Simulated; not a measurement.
# GdNi2Si, PBE +U with spin-orbit coupling: a self-consistent calculation at fixed positions

Program: an electronic-structure code (development build), plane waves with its own PAW datasets. The cell is a known structure type with other elements put in, at an estimated volume. It was generated, and needn't be a real material.

## Input

Lengths are in Å, energies in eV and positions fractional. Keys for the starting density, mixing and convergence are left out.

```yaml
crystal:
  lattice:
    - [3.945071, 0.0, 0.0]
    - [-1.972535, 3.416533, 0.0]
    - [-1.972535, 1.138841, 4.920683]
  atoms:
    - { symbol: Gd, position: [0.0, 0.0, 0.0], spin: 7, spin_axis: [0.12761, 0.18262, -0.97487] }
    - { symbol: Ni, position: [0.19763, 0.80237, 0.59289], spin: 2, spin_axis: [-0.92458, 0.25887, 0.27954] }
    - { symbol: Ni, position: [0.80237, 0.19763, 0.40711], spin: 2, spin_axis: [-0.77171, -0.57351, 0.27485] }
    - { symbol: Si, position: [0.5, 0.5, 0.5] }
kpoints:
  mp_grid: { grid: [5, 5, 4], shift: [0.0, 0.0, 0.0] }
magnetization:
  noncollinear: true
  spin_orbit: true
scf:
  occupations: { method: fermi_dirac }
hamiltonian:
  pseudopotentials: { kind: paw_fr }
  xc: pbe
  hubbard:
    projectors: all-electron-ortho-atomic
    sites: [{ species: Ni, l: d, u_eff: 6.94 }]
basis:
  ecutwfc: 420
```

## Result

- Free energy: -21654.7602 eV per cell, -5413.6901 eV per atom (its zero depends on the PAW datasets)
- Energy extrapolated to zero smearing: -21654.7117 eV per cell
- Valence electrons: 58
- k-points at the start of the run: 100
- Spin: spinor wavefunctions
- Total spin moment of the cell: about (0.8, 1.3, -7.0) μB

Electrons near each atom are the smooth valence density's integral over a sphere (radii in Å: Gd 1.40, Ni 1.38, Si 1.40). The spheres may overlap, only waves up to 11 Å⁻¹ are summed, and the values aren't ionic charges. The spin moments are the program's own, under a smooth weight round each atom that overlaps its neighbours', so an atom can show some of a neighbour's spin and they needn't add up to the total.

| Atom | Electrons | Spin moment (x, y, z), μB |
|---|---|---|
| Gd 1 | 15.63 | 0.75, 1.20, -6.46 |
| Ni 2 | 18.16 | 0.01, 0.01, -0.05 |
| Ni 3 | 18.16 | 0.01, 0.01, -0.05 |
| Si 4 | 3.68 | 0.00, 0.00, 0.01 |

Eigenvalues of the Hubbard occupation matrices (spin and orbital together):

- Ni 2 3d: 0.87 0.88 0.90 0.91 0.92 0.92 0.93 0.93 0.93 0.93
- Ni 3 3d: 0.87 0.88 0.90 0.91 0.92 0.92 0.93 0.93 0.93 0.93

Long-wave Fourier components of the smooth valence density, as its integral over the cell times exp(-iG·r), in electrons:

| h k l | d, Å | Re | Im |
|---|---|---|---|
| 0 0 1 | 4.921 | -15.4 | 0.00 |
| 0 1 0 | 3.329 | 19.2 | 0.00 |
| 1 0 0 | 3.329 | 19.2 | 0.00 |
| 1 -1 -1 | 3.329 | 19.2 | 0.00 |
| 1 0 -1 | 3.100 | -10.2 | 0.00 |
| 1 -1 0 | 3.100 | -10.2 | 0.00 |
| 0 1 1 | 3.100 | -10.2 | 0.00 |
| 0 1 -1 | 2.507 | 15.5 | 0.00 |
| 1 0 1 | 2.507 | 15.5 | 0.00 |
| 1 -1 -2 | 2.507 | 15.5 | 0.00 |
| 0 0 2 | 2.460 | 18.5 | 0.00 |
| 1 -1 1 | 2.234 | 30.3 | 0.00 |
| 1 0 -2 | 2.234 | 30.3 | 0.00 |
| 0 1 2 | 2.234 | 30.3 | 0.00 |

This state isn't known to be the ground state.
